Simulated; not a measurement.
# WC, r2SCAN: a self-consistent calculation at fixed positions

Program: an electronic-structure code (development build), plane waves with its own PAW datasets. The cell matches entry 1501516 of the Crystallography Open Database, at 1.012 times its volume per atom.

## Input

Lengths are in Å, energies in eV and positions fractional. Keys for the starting density, mixing and convergence are left out.

```yaml
crystal:
  lattice:
    - [2.91721606, 0.0, 0.0]
    - [-1.45860803, 2.52637999, 0.0]
    - [0.0, 0.0, 2.84872036]
  atoms:
    - { symbol: W, position: [0.0, 0.0, 0.0] }
    - { symbol: C, position: [0.66667, 0.3333, 0.5] }
kpoints:
  mp_grid: { grid: [7, 7, 6], shift: [0.0, 0.0, 0.5] }
magnetization:
  spin_polarized: false
scf:
  occupations: { method: fermi_dirac }
  lower_state_search: "off"
hamiltonian:
  pseudopotentials: { kind: paw }
  xc: r2scan
basis:
  ecutwfc: 500
```

## Result

- Free energy: -10649.3289 eV per cell, -5324.6645 eV per atom (its zero depends on the PAW datasets)
- Energy extrapolated to zero smearing: -10649.3247 eV per cell
- Valence electrons: 18
- k-points at the start of the run: 75
- Spin: not polarised

Electrons near each atom are the smooth valence density's integral over a sphere (radii in Å: W 1.40, C 1.06). The spheres may overlap, only waves up to 11 Å⁻¹ are summed, and the values aren't ionic charges.

| Atom | Electrons |
|---|---|
| W 1 | 12.94 |
| C 2 | 4.09 |

Long-wave Fourier components of the smooth valence density, as its integral over the cell times exp(-iG·r), in electrons:

| h k l | d, Å | Re | Im |
|---|---|---|---|
| 0 0 1 | 2.849 | 4.64 | 0.00 |
| 1 0 0 | 2.526 | 4.88 | 1.63 |
| 1 -1 0 | 2.526 | 4.88 | -1.63 |
| 0 1 0 | 2.526 | 4.88 | -1.63 |
| 1 0 1 | 1.890 | 3.95 | -0.94 |
| 1 0 -1 | 1.890 | 3.95 | -0.94 |
| 1 -1 1 | 1.890 | 3.95 | 0.94 |
| 1 -1 -1 | 1.890 | 3.95 | 0.94 |
| 0 1 1 | 1.890 | 3.95 | 0.94 |
| 0 1 -1 | 1.890 | 3.95 | 0.94 |
| 2 -1 0 | 1.459 | 2.08 | 0.00 |
| 1 1 0 | 1.459 | 2.08 | 0.00 |
| 1 -2 0 | 1.459 | 2.08 | 0.00 |
| 0 0 2 | 1.424 | 1.89 | 0.00 |

This state isn't known to be the ground state.
